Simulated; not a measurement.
# VC, PBE +U with spin-orbit coupling: a self-consistent calculation at fixed positions

Program: an electronic-structure code (development build), plane waves with its own PAW datasets. The cell is a known structure type with other elements put in, at an estimated volume. It was generated, and needn't be a real material.

## Input

Lengths are in Å, energies in eV and positions fractional. Keys for the starting density, mixing and convergence are left out.

```yaml
crystal:
  lattice:
    - [1.378842, 2.388223, 0.0]
    - [-1.378842, 2.388223, 0.0]
    - [0.0, 0.0, 2.693249]
  atoms:
    - { symbol: V, position: [0.0, 0.0, 0.0] }
    - { symbol: C, position: [0.66667, 0.66666, 0.5] }
kpoints:
  mp_grid: { grid: [7, 7, 7], shift: [0.0, 0.0, 0.0] }
magnetization:
  noncollinear: true
  spin_orbit: true
scf:
  occupations: { method: fermi_dirac }
hamiltonian:
  pseudopotentials: { kind: paw_fr }
  xc: pbe
  hubbard:
    projectors: all-electron-ortho-atomic
    sites: [{ species: V, l: d, u_eff: 6.75 }]
basis:
  ecutwfc: 420
```

## Result

- Free energy: -3155.7815 eV per cell, -1577.8907 eV per atom (its zero depends on the PAW datasets)
- Energy extrapolated to zero smearing: -3155.7657 eV per cell
- Valence electrons: 17
- k-points at the start of the run: 172 (the crystal's symmetry wasn't imposed)
- Spin: spinor wavefunctions, with every site's spin moment under 0.01 μB

Electrons near each atom are the smooth valence density's integral over a sphere (radii in Å: V 1.40, C 1.06). The spheres may overlap, only waves up to 11 Å⁻¹ are summed, and the values aren't ionic charges.

| Atom | Electrons |
|---|---|
| V 1 | 13.17 |
| C 2 | 4.05 |

Eigenvalues of the Hubbard occupation matrices (spin and orbital together):

- V 1 3d: 0.17 0.17 0.30 0.30 0.39 0.39 0.39 0.39 0.61 0.61

Long-wave Fourier components of the smooth valence density, as the integral over the cell of the density times exp(-iG·r), in electrons:

| h k l | d, Å | Re | Im |
|---|---|---|---|
| 0 0 1 | 2.693 | 5.43 | 0.00 |
| 0 1 0 | 2.388 | 5.99 | 1.57 |
| 1 0 0 | 2.388 | 5.99 | 1.57 |
| 1 1 0 | 2.388 | 5.99 | -1.57 |
| 0 1 1 | 1.787 | 5.34 | -0.74 |
| 0 1 -1 | 1.787 | 5.34 | -0.74 |
| 1 0 1 | 1.787 | 5.34 | -0.74 |
| 1 0 -1 | 1.787 | 5.34 | -0.74 |
| 1 1 1 | 1.787 | 5.34 | 0.74 |
| 1 1 -1 | 1.787 | 5.34 | 0.74 |
| 1 -1 0 | 1.379 | 3.45 | 0.00 |
| 1 2 0 | 1.379 | 3.45 | 0.00 |
| 2 1 0 | 1.379 | 3.45 | 0.00 |
| 0 0 2 | 1.347 | 3.20 | 0.00 |

A later search on this cell and these settings reached a state 264 meV per atom lower, so the state above isn't the ground state.
